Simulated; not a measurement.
# Zr2Zn2V2O8, PBE: a self-consistent calculation at fixed positions

Program: an electronic-structure code (development build), plane waves with its own PAW datasets. The cell is disordered. It was generated, and needn't be a real material.

## Input

Lengths are in Å, energies in eV and positions fractional. Keys for the starting density, mixing and convergence are left out.

```yaml
crystal:
  lattice:
    - [5.36868, -1.442749, 0.588555]
    - [-0.818198, 6.429897, 0.276163]
    - [0.227278, -0.45308, 5.258161]
  atoms:
    - { symbol: Zr, position: [0.41815, 0.159757, 0.961956] }
    - { symbol: Zr, position: [0.124413, 0.634676, 0.869648] }
    - { symbol: Zn, position: [0.938636, 0.570812, 0.398676] }
    - { symbol: Zn, position: [0.382154, 0.856021, 0.382703] }
    - { symbol: V, position: [0.689797, 0.818107, 0.941714] }
    - { symbol: V, position: [0.880153, 0.172649, 0.566102] }
    - { symbol: O, position: [0.154107, 0.369447, 0.166543] }
    - { symbol: O, position: [0.094984, 0.961525, 0.6866] }
    - { symbol: O, position: [0.016871, 0.909884, 0.347973] }
    - { symbol: O, position: [0.557456, 0.371726, 0.343134] }
    - { symbol: O, position: [0.857375, 0.158952, 0.132543] }
    - { symbol: O, position: [0.305533, 0.368581, 0.656372] }
    - { symbol: O, position: [0.277678, 0.137421, 0.428417] }
    - { symbol: O, position: [0.683632, 0.733079, 0.362463] }
kpoints:
  mp_grid: { grid: [4, 3, 4], shift: [0.5, 0.0, 0.0] }
magnetization:
  spin_polarized: false
scf:
  occupations: { method: fermi_dirac }
  lower_state_search: "off"
hamiltonian:
  pseudopotentials: { kind: paw }
  xc: pbe
basis:
  ecutwfc: 420
```

## Result

- Free energy: -25348.9197 eV per cell, -1810.6371 eV per atom (its zero depends on the PAW datasets)
- Energy extrapolated to zero smearing: -25348.7203 eV per cell
- Valence electrons: 122
- k-points at the start of the run: 24
- Spin: not polarised

Electrons near each atom are the smooth valence density's integral over a sphere (radii in Å: Zr 1.40, Zn 1.40, V 1.40, O 0.95). The spheres may overlap, only waves up to 11 Å⁻¹ are summed, and the values aren't ionic charges.

| Atom | Electrons |
|---|---|
| Zr 1 | 9.72 |
| Zr 2 | 9.88 |
| Zn 3 | 11.59 |
| Zn 4 | 11.47 |
| V 5 | 11.81 |
| V 6 | 11.81 |
| O 7 | 5.48 |
| O 8 | 5.59 |
| O 9 | 5.54 |
| O 10 | 5.44 |
| O 11 | 5.44 |
| O 12 | 5.46 |
| O 13 | 5.56 |
| O 14 | 5.48 |

Long-wave Fourier components of the smooth valence density, as its integral over the cell times exp(-iG·r), in electrons:

| h k l | d, Å | Re | Im |
|---|---|---|---|
| 0 1 0 | 6.020 | 10.3 | 1.29 |
| 0 0 1 | 5.207 | -14.1 | -10.6 |
| 1 0 0 | 5.119 | 10.5 | -3.78 |
| 1 -1 0 | 4.895 | 0.84 | 0.65 |
| 1 0 1 | 3.988 | -4.99 | 4.85 |
| 0 1 1 | 3.970 | 2.19 | 5.28 |
| 0 1 -1 | 3.907 | -2.10 | -0.37 |
| 1 -1 1 | 3.850 | -3.01 | 10.8 |
| 1 0 -1 | 3.386 | -13.2 | -0.29 |
| 1 1 0 | 3.338 | -11.4 | 1.10 |
| 1 -1 -1 | 3.337 | 5.96 | 4.39 |
| 1 -2 0 | 3.154 | 5.16 | 8.47 |
| 0 2 0 | 3.010 | -11.6 | 0.11 |
| 1 1 1 | 2.969 | -21.9 | 19.1 |

This state isn't known to be the ground state.
